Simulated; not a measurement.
# S8SbCo6, r2SCAN: a self-consistent calculation at fixed positions

Program: an electronic-structure code (development build), plane waves with its own PAW datasets. The cell is a known structure type with other elements put in, then strained and with its atoms displaced. It was generated, and needn't be a real material.

## Input

Lengths are in Å, energies in eV and positions fractional. Keys for the starting density, mixing and convergence are left out.

```yaml
crystal:
  lattice:
    - [4.420703, 2.44815, 3.738661]
    - [-4.544375, 2.749086, 3.678281]
    - [0.198782, -5.287346, 3.771197]
  atoms:
    - { symbol: S, position: [0.232448, 0.248932, 0.240107] }
    - { symbol: S, position: [0.752184, 0.762986, 0.75164] }
    - { symbol: S, position: [0.381289, 0.122302, 0.740411] }
    - { symbol: S, position: [0.739227, 0.387743, 0.120592] }
    - { symbol: S, position: [0.123107, 0.746607, 0.395328] }
    - { symbol: S, position: [0.607712, 0.874579, 0.261035] }
    - { symbol: S, position: [0.253881, 0.6235, 0.874768] }
    - { symbol: S, position: [0.880896, 0.258901, 0.620788] }
    - { symbol: Sb, position: [0.001168, 0.013632, 0.999344] }
    - { symbol: Co, position: [0.230271, 0.403296, 0.566438] }
    - { symbol: Co, position: [0.564031, 0.22139, 0.416874] }
    - { symbol: Co, position: [0.4135, 0.572349, 0.231328] }
    - { symbol: Co, position: [0.767068, 0.58039, 0.427328] }
    - { symbol: Co, position: [0.440869, 0.777808, 0.586158] }
    - { symbol: Co, position: [0.579931, 0.443891, 0.767897] }
kpoints:
  mp_grid: { grid: [3, 3, 3], shift: [0.5, 0.5, 0.0] }
magnetization:
  spin_polarized: false
scf:
  occupations: { method: fermi_dirac }
  lower_state_search: "off"
hamiltonian:
  pseudopotentials: { kind: paw }
  xc: r2scan
basis:
  ecutwfc: 500
```

## Result

- Free energy: -44534.9919 eV per cell, -2968.9995 eV per atom (its zero depends on the PAW datasets)
- Energy extrapolated to zero smearing: -44534.7111 eV per cell
- Valence electrons: 165
- k-points at the start of the run: 14
- Spin: not polarised

Electrons near each atom are the smooth valence density's integral over a sphere (radii in Å: S 1.32, Sb 1.40, Co 1.39). The spheres may overlap, only waves up to 11 Å⁻¹ are summed, and the values aren't ionic charges.

| Atom | Electrons |
|---|---|
| S 1 | 5.32 |
| S 2 | 5.31 |
| S 3 | 5.29 |
| S 4 | 5.28 |
| S 5 | 5.25 |
| S 6 | 5.29 |
| S 7 | 5.26 |
| S 8 | 5.25 |
| Sb 9 | 12.74 |
| Co 10 | 16.69 |
| Co 11 | 16.62 |
| Co 12 | 16.72 |
| Co 13 | 16.68 |
| Co 14 | 16.79 |
| Co 15 | 16.70 |

Long-wave Fourier components of the smooth valence density, as its integral over the cell times exp(-iG·r), in electrons:

| h k l | d, Å | Re | Im |
|---|---|---|---|
| 0 0 1 | 6.485 | -39.9 | 0.25 |
| 0 1 0 | 6.456 | -37.4 | -0.65 |
| 1 0 0 | 6.278 | -39.9 | -0.51 |
| 0 1 -1 | 4.664 | 19.6 | -0.39 |
| 1 0 1 | 4.628 | 27.1 | -0.63 |
| 1 1 0 | 4.527 | 23.1 | -3.82 |
| 0 1 1 | 4.491 | 24.0 | 0.77 |
| 1 -1 0 | 4.475 | 22.0 | 2.24 |
| 1 0 -1 | 4.401 | 21.6 | 0.07 |
| 1 -1 1 | 3.795 | 14.6 | 2.74 |
| 1 1 1 | 3.729 | 30.6 | -0.78 |
| 1 1 -1 | 3.695 | 17.3 | -0.20 |
| 1 -1 -1 | 3.581 | 14.8 | -0.62 |
| 0 0 2 | 3.242 | 2.73 | 0.02 |

This state isn't known to be the ground state.
